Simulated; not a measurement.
# Sn2Er2Au2, r2SCAN with spin-orbit coupling: a self-consistent calculation at fixed positions

Program: an electronic-structure code (development build), plane waves with its own PAW datasets. The cell matches entry 1510129 of the Crystallography Open Database, at 0.982 times its volume per atom.

## Input

Lengths are in Å, energies in eV and positions fractional. Keys for the starting density, mixing and convergence are left out.

```yaml
crystal:
  lattice:
    - [3.282605, 3.282605, 6.56521]
    - [-3.282605, 3.282605, 0.0]
    - [3.282605, 3.282605, 0.0]
  atoms:
    - { symbol: Sn, position: [0.0, 0.0, 0.0] }
    - { symbol: Sn, position: [0.5, 0.5, 0.0] }
    - { symbol: Er, position: [0.0, 0.5, 0.5], spin: 3, spin_axis: [0.70711, 0.70711, 0.0] }
    - { symbol: Er, position: [0.5, 0.0, 0.5], spin: 3, spin_axis: [0.70711, 0.70711, 0.0] }
    - { symbol: Au, position: [0.25, 0.0, 0.25] }
    - { symbol: Au, position: [0.75, 0.5, 0.25] }
kpoints:
  mp_grid: { grid: [3, 4, 5], shift: [0.5, 0.0, 0.0] }
magnetization:
  noncollinear: true
  spin_orbit: true
scf:
  occupations: { method: fermi_dirac }
hamiltonian:
  pseudopotentials: { kind: paw_fr }
  xc: r2scan
basis:
  ecutwfc: 500
```

## Result

- Free energy: -62494.3241 eV per cell, -10415.7207 eV per atom (its zero depends on the PAW datasets)
- Energy extrapolated to zero smearing: -62494.2672 eV per cell
- Valence electrons: 110
- k-points at the start of the run: 32
- Spin: spinor wavefunctions
- Total spin moment of the cell: about (4.0, 4.0, 0.0) μB

Electrons near each atom are the smooth valence density's integral over a sphere (radii in Å: Sn 1.40, Er 1.40, Au 1.40). The spheres may overlap, only waves up to 11 Å⁻¹ are summed, and the values aren't ionic charges. The spin moments are the program's own, under a smooth weight round each atom that overlaps its neighbours', so an atom can show some of a neighbour's spin and they needn't add up to the total.

| Atom | Electrons | Spin moment (x, y, z), μB |
|---|---|---|
| Sn 1 | 12.37 | 0.00, 0.00, 0.00 |
| Sn 2 | 12.37 | 0.00, 0.00, 0.00 |
| Er 3 | 19.91 | 1.95, 1.95, 0.00 |
| Er 4 | 19.91 | 1.95, 1.95, 0.00 |
| Au 5 | 18.12 | 0.00, 0.00, 0.00 |
| Au 6 | 18.12 | 0.00, 0.00, 0.00 |

Long-wave Fourier components of the smooth valence density, as its integral over the cell times exp(-iG·r), in electrons:

| h k l | d, Å | Re | Im |
|---|---|---|---|
| 2 0 1 | 3.790 | -13.3 | 27.9 |
| 0 0 1 | 3.790 | -13.3 | -27.9 |
| 1 1 0 | 3.790 | -13.3 | -27.9 |
| 1 -1 0 | 3.790 | -13.3 | -27.9 |
| 1 1 1 | 3.283 | 22.8 | 0.00 |
| 1 -1 1 | 3.283 | 22.8 | 0.00 |
| 2 0 0 | 3.283 | 22.8 | 0.00 |
| 0 2 0 | 2.321 | 53.6 | 0.00 |
| 1 1 -1 | 2.321 | 53.6 | 0.00 |
| 1 -1 -1 | 2.321 | 53.6 | 0.00 |
| 2 0 2 | 2.321 | 53.6 | 0.00 |
| 3 1 1 | 2.321 | 53.6 | 0.00 |
| 3 -1 1 | 2.321 | 53.6 | 0.00 |
| 3 1 2 | 1.980 | -9.82 | -13.5 |

This state isn't known to be the ground state. An open f shell has many self-consistent states, and a run often ends in a higher one.
